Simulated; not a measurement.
# ScC, a composed functional: a self-consistent calculation at fixed positions

Program: an electronic-structure code (development build), plane waves with its own PAW datasets. The system is an isolated atom, molecule or cluster in a periodic box.

## Input

Lengths are in Å, energies in eV and positions fractional. Keys for the starting density, mixing and convergence are left out.

```yaml
crystal:
  lattice:
    - [11.294728, 0.0, 0.0]
    - [0.0, 12.140195, 0.0]
    - [0.0, 0.0, 8.250721]
  atoms:
    - { symbol: Sc, position: [0.643898899, 0.344507465, 0.494232596], spin: 1.0 }
    - { symbol: C, position: [0.356101101, 0.655492535, 0.505767404], spin: 2.0 }
kpoints:
  mp_grid: { grid: [1, 1, 1], shift: [0.0, 0.0, 0.0] }
magnetization:
  spin_polarized: true
scf:
  occupations: { method: fermi_dirac }
hamiltonian:
  pseudopotentials: { kind: paw }
  xc: { exchange: r2scan, correlation: pbe }
basis:
  ecutwfc: 500
```

## Result

- Free energy: -2380.6872 eV per cell, -1190.3436 eV per atom (its zero depends on the PAW datasets)
- Energy extrapolated to zero smearing: -2380.6118 eV per cell
- Valence electrons: 15
- k-points at the start of the run: 1
- Spin: collinear
- Total spin moment of the cell: about 5.0 μB

Electrons near each atom are the smooth valence density's integral over a sphere (radii in Å: Sc 1.40, C 1.06). The spheres may overlap, only waves up to 11 Å⁻¹ are summed, and the values aren't ionic charges. The spin moments are the program's own, from other spheres that don't overlap.

| Atom | Electrons | Spin moment, μB |
|---|---|---|
| Sc 1 | 9.40 | 2.23 |
| C 2 | 3.01 | 2.30 |

Long-wave Fourier components of the smooth valence density, as its integral over the cell times exp(-iG·r), in electrons:

| h k l | d, Å | Re | Im |
|---|---|---|---|
| 0 1 0 | 12.140 | -7.98 | -5.07 |
| 1 0 0 | 11.295 | -8.78 | 4.77 |
| 1 1 0 | 8.269 | 13.6 | 0.44 |
| 1 -1 0 | 8.269 | -4.26 | -5.52 |
| 0 0 1 | 8.251 | -13.7 | -0.21 |
| 0 1 1 | 6.824 | 6.93 | 4.75 |
| 0 1 -1 | 6.824 | 7.72 | 4.53 |
| 1 0 1 | 6.662 | 8.42 | -4.25 |
| 1 0 -1 | 6.662 | 7.68 | -4.49 |
| 0 2 0 | 6.070 | -4.81 | 5.12 |
| 1 1 1 | 5.841 | -12.5 | -0.60 |
| 1 1 -1 | 5.841 | -12.6 | -0.21 |
| 1 -1 1 | 5.841 | 3.46 | 5.17 |
| 1 -1 -1 | 5.841 | 4.33 | 5.04 |

This state isn't known to be the ground state.
